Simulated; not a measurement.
# TiO, Hartree-Fock: a self-consistent calculation at fixed positions

Program: an electronic-structure code (development build), plane waves with its own PAW datasets. The cell is a known structure type with other elements put in, at an estimated volume. It was generated, and needn't be a real material.

## Input

Lengths are in Å, energies in eV and positions fractional. Keys for the starting density, mixing and convergence are left out.

```yaml
crystal:
  lattice:
    - [0.0, 2.08855, 2.08855]
    - [2.08855, 0.0, 2.08855]
    - [2.08855, 2.08855, 0.0]
  atoms:
    - { symbol: Ti, position: [0.0, 0.0, 0.0], spin: 1.0 }
    - { symbol: O, position: [0.5, 0.5, 0.5], spin: 0.0 }
kpoints:
  mp_grid: { grid: [7, 7, 7], shift: [0, 0, 0] }
magnetization:
  spin_polarized: true
scf:
  occupations: { method: methfessel_paxton, width: 0.1656 }
hamiltonian:
  pseudopotentials: { kind: paw }
  xc: hf
basis:
  ecutwfc: 420
```

## Result

- Free energy: -3037.3011 eV per cell, -1518.6506 eV per atom (its zero depends on the PAW datasets)
- Energy extrapolated to zero smearing: -3037.3011 eV per cell
- Valence electrons: 18
- k-points at the start of the run: 20
- Spin: collinear
- Total spin moment of the cell: about 2.0 μB

Electrons near each atom are the smooth valence density's integral over a sphere (radii in Å: Ti 1.40, O 0.95). The spheres may overlap, only waves up to 11 Å⁻¹ are summed, and the values aren't ionic charges. The spin moments are the program's own, from other spheres that don't overlap.

| Atom | Electrons | Spin moment, μB |
|---|---|---|
| Ti 1 | 11.66 | 1.42 |
| O 2 | 6.06 | 0.07 |

Long-wave Fourier components of the smooth valence density, as its integral over the cell times exp(-iG·r), in electrons:

| h k l | d, Å | Re | Im |
|---|---|---|---|
| 0 0 1 | 2.412 | 2.33 | 0.00 |
| 0 1 0 | 2.412 | 2.23 | 0.00 |
| 1 0 0 | 2.412 | 2.23 | 0.00 |
| 1 1 1 | 2.412 | 2.23 | 0.00 |
| 0 1 1 | 2.089 | 8.60 | 0.00 |
| 1 0 1 | 2.089 | 8.60 | 0.00 |
| 1 1 0 | 2.089 | 8.60 | 0.00 |
| 0 1 -1 | 1.477 | 4.83 | 0.00 |
| 1 0 -1 | 1.477 | 4.83 | 0.00 |
| 1 1 2 | 1.477 | 4.83 | 0.00 |
| 1 2 1 | 1.477 | 4.57 | 0.00 |
| 1 -1 0 | 1.477 | 4.57 | 0.00 |
| 2 1 1 | 1.477 | 4.57 | 0.00 |
| 0 1 2 | 1.259 | 0.81 | 0.00 |

This state isn't known to be the ground state. A hybrid can settle in a wrong state on a partly filled d or f shell, so these values are doubtful.
